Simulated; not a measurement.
# Se4Mo2, r2SCAN: a self-consistent calculation at fixed positions

Program: an electronic-structure code (development build), plane waves with its own PAW datasets. The cell is strained, with displaced atoms. It was generated, and needn't be a real material.

## Input

Lengths are in Å, energies in eV and positions fractional. Keys for the starting density, mixing and convergence are left out.

```yaml
crystal:
  lattice:
    - [1.613876, 2.720256, 0.020255]
    - [-1.671893, 2.753753, -0.022787]
    - [0.168868, -0.005735, 13.738356]
  atoms:
    - { symbol: Se, position: [0.245734, 0.380031, 0.631584] }
    - { symbol: Se, position: [0.751611, 0.57964, 0.126923] }
    - { symbol: Se, position: [0.349774, 0.307362, 0.87827] }
    - { symbol: Se, position: [0.665832, 0.683403, 0.373425] }
    - { symbol: Mo, position: [0.327818, 0.306979, 0.247414] }
    - { symbol: Mo, position: [0.600296, 0.760886, 0.748745] }
kpoints:
  mp_grid: { grid: [6, 6, 2], shift: [0.5, 0.0, 0.5] }
magnetization:
  spin_polarized: false
scf:
  occupations: { method: methfessel_paxton, width: 0.0199 }
  lower_state_search: "off"
hamiltonian:
  pseudopotentials: { kind: paw }
  xc: r2scan
basis:
  ecutwfc: 500
```

## Result

- Free energy: -31850.8637 eV per cell, -5308.4773 eV per atom (its zero depends on the PAW datasets)
- Energy extrapolated to zero smearing: -31850.8637 eV per cell
- Valence electrons: 92
- k-points at the start of the run: 36
- Spin: not polarised

Electrons near each atom are the smooth valence density's integral over a sphere (radii in Å: Se 1.40, Mo 1.40). The spheres may overlap, only waves up to 11 Å⁻¹ are summed, and the values aren't ionic charges.

| Atom | Electrons |
|---|---|
| Se 1 | 15.34 |
| Se 2 | 15.30 |
| Se 3 | 15.19 |
| Se 4 | 15.19 |
| Mo 5 | 12.89 |
| Mo 6 | 12.91 |

Long-wave Fourier components of the smooth valence density, as the integral over the cell of the density times exp(-iG·r), in electrons:

| h k l | d, Å | Re | Im |
|---|---|---|---|
| 0 0 1 | 13.735 | 0.78 | -0.02 |
| 0 0 2 | 6.867 | -25.8 | -0.55 |
| 0 0 3 | 4.578 | 1.36 | -0.05 |
| 0 0 4 | 3.434 | -29.3 | 3.85 |
| 0 1 0 | 2.842 | -27.0 | -1.95 |
| 0 1 -1 | 2.796 | -9.49 | -9.96 |
| 1 0 0 | 2.791 | -20.1 | -1.52 |
| 0 1 1 | 2.771 | 7.57 | -1.09 |
| 0 0 5 | 2.747 | -1.99 | 0.25 |
| 1 0 1 | 2.746 | 15.9 | -0.92 |
| 1 1 0 | 2.737 | -32.9 | -1.55 |
| 1 0 -1 | 2.724 | -17.5 | 4.49 |
| 1 1 -1 | 2.684 | 14.4 | 2.14 |
| 1 1 1 | 2.684 | -11.5 | -0.30 |

This state isn't known to be the ground state.
